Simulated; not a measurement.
# F6Cl2, PBE: a self-consistent calculation at fixed positions

Program: an electronic-structure code (development build), plane waves with its own PAW datasets. The cell is a known structure type with other elements put in, at an estimated volume. It was generated, and needn't be a real material.

## Input

Lengths are in Å, energies in eV and positions fractional. Keys for the starting density, mixing and convergence are left out.

```yaml
crystal:
  lattice:
    - [2.634668, 3.62112, 0.0]
    - [2.634668, -3.62112, 0.0]
    - [0.0, 0.0, -6.56709]
  atoms:
    - { symbol: F, position: [0.1177, 0.8823, 0.032] }
    - { symbol: F, position: [0.8823, 0.1177, 0.532] }
    - { symbol: F, position: [0.5642, 0.4358, 0.7832] }
    - { symbol: F, position: [0.4358, 0.5642, 0.2832] }
    - { symbol: F, position: [0.2412, 0.7588, 0.6948] }
    - { symbol: F, position: [0.7588, 0.2412, 0.1948] }
    - { symbol: Cl, position: [0.3415, 0.6585, 0.928] }
    - { symbol: Cl, position: [0.6585, 0.3415, 0.428] }
kpoints:
  mp_grid: { grid: [4, 4, 3], shift: [0.0, 0.0, 0.0] }
magnetization:
  spin_polarized: false
scf:
  occupations: { method: fermi_dirac }
  lower_state_search: "off"
hamiltonian:
  pseudopotentials: { kind: paw }
  xc: pbe
basis:
  ecutwfc: 420
```

## Result

- Free energy: -6997.3120 eV per cell, -874.6640 eV per atom (its zero depends on the PAW datasets)
- Energy extrapolated to zero smearing: -6997.3120 eV per cell
- Valence electrons: 56
- k-points at the start of the run: 14
- Spin: not polarised

Electrons near each atom are the smooth valence density's integral over a sphere (radii in Å: F 0.96, Cl 1.28). The spheres may overlap, only waves up to 11 Å⁻¹ are summed, and the values aren't ionic charges.

| Atom | Electrons |
|---|---|
| F 1 | 6.62 |
| F 2 | 6.62 |
| F 3 | 6.61 |
| F 4 | 6.61 |
| F 5 | 6.63 |
| F 6 | 6.63 |
| Cl 7 | 6.52 |
| Cl 8 | 6.52 |

Long-wave Fourier components of the smooth valence density, as the integral over the cell of the density times exp(-iG·r), in electrons:

| h k l | d, Å | Re | Im |
|---|---|---|---|
| 0 1 0 | 4.261 | -6.51 | 0.00 |
| 1 0 0 | 4.261 | -6.51 | 0.00 |
| 1 -1 0 | 3.621 | -5.48 | 0.00 |
| 0 1 1 | 3.574 | -7.58 | 8.65 |
| 0 1 -1 | 3.574 | 7.58 | 8.65 |
| 1 0 1 | 3.574 | 7.58 | -8.65 |
| 1 0 -1 | 3.574 | -7.58 | -8.65 |
| 0 0 2 | 3.284 | -4.09 | -1.33 |
| 1 -1 1 | 3.171 | 4.07 | -6.43 |
| 1 -1 -1 | 3.171 | -4.07 | -6.43 |
| 1 1 0 | 2.635 | 34.4 | 0.00 |
| 0 1 2 | 2.601 | 12.8 | -9.02 |
| 0 1 -2 | 2.601 | 12.8 | 9.02 |
| 1 0 2 | 2.601 | 12.8 | -9.02 |

This state isn't known to be the ground state.
